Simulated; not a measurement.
# Te4O8, a composed functional: a self-consistent calculation at fixed positions

Program: an electronic-structure code (development build), plane waves with its own PAW datasets. The cell matches entry 8104228 of the Crystallography Open Database, at 0.972 times its volume per atom.

## Input

Lengths are in Å, energies in eV and positions fractional. Keys for the starting density, mixing and convergence are left out.

```yaml
crystal:
  lattice:
    - [4.75037455, 0.0, 0.0]
    - [0.0, 4.75037455, 0.0]
    - [0.0, 0.0, 7.55345211]
  atoms:
    - { symbol: Te, position: [0.02, 0.02, 0.0] }
    - { symbol: Te, position: [0.48, 0.52, 0.25] }
    - { symbol: Te, position: [0.98, 0.98, 0.5] }
    - { symbol: Te, position: [0.52, 0.48, 0.75] }
    - { symbol: O, position: [0.142, 0.268, 0.182] }
    - { symbol: O, position: [0.232, 0.642, 0.432] }
    - { symbol: O, position: [0.858, 0.732, 0.682] }
    - { symbol: O, position: [0.768, 0.358, 0.932] }
    - { symbol: O, position: [0.642, 0.232, 0.568] }
    - { symbol: O, position: [0.732, 0.858, 0.318] }
    - { symbol: O, position: [0.358, 0.768, 0.068] }
    - { symbol: O, position: [0.268, 0.142, 0.818] }
kpoints:
  mp_grid: { grid: [4, 4, 3], shift: [0.5, 0.5, 0.5] }
magnetization:
  spin_polarized: false
scf:
  occupations: { method: fermi_dirac, width: 0.011 }
  lower_state_search: "off"
hamiltonian:
  pseudopotentials: { kind: paw }
  xc: { exchange: { rpw86: 0.2, rpbe: 0.8 }, correlation: lyp }
basis:
  ecutwfc: 420
```

## Result

- Free energy: -32529.3357 eV per cell, -2710.7780 eV per atom (its zero depends on the PAW datasets)
- Energy extrapolated to zero smearing: -32529.3357 eV per cell
- Valence electrons: 112
- k-points at the start of the run: 6
- Spin: not polarised

Electrons near each atom are the smooth valence density's integral over a sphere (radii in Å: Te 1.40, O 0.95). The spheres may overlap, only waves up to 11 Å⁻¹ are summed, and the values aren't ionic charges.

| Atom | Electrons |
|---|---|
| Te 1 | 14.49 |
| Te 2 | 14.49 |
| Te 3 | 14.49 |
| Te 4 | 14.49 |
| O 5 | 5.80 |
| O 6 | 5.80 |
| O 7 | 5.80 |
| O 8 | 5.80 |
| O 9 | 5.80 |
| O 10 | 5.80 |
| O 11 | 5.80 |
| O 12 | 5.80 |

Long-wave Fourier components of the smooth valence density, as its integral over the cell times exp(-iG·r), in electrons:

| h k l | d, Å | Re | Im |
|---|---|---|---|
| 0 1 1 | 4.021 | 8.25 | -8.25 |
| 0 1 -1 | 4.021 | -8.25 | -8.25 |
| 1 0 1 | 4.021 | -8.25 | -8.25 |
| 1 0 -1 | 4.021 | 8.25 | -8.25 |
| 1 1 0 | 3.359 | 36.6 | 0.00 |
| 1 -1 0 | 3.359 | 36.6 | 0.00 |
| 1 1 1 | 3.069 | 0.00 | -20.3 |
| 1 1 -1 | 3.069 | 0.00 | -20.3 |
| 1 -1 1 | 3.069 | 20.3 | 0.00 |
| 1 -1 -1 | 3.069 | -20.3 | 0.00 |
| 0 1 2 | 2.956 | 30.1 | 0.00 |
| 0 1 -2 | 2.956 | 30.1 | 0.00 |
| 1 0 2 | 2.956 | 30.1 | 0.00 |
| 1 0 -2 | 2.956 | 30.1 | 0.00 |

This state isn't known to be the ground state.
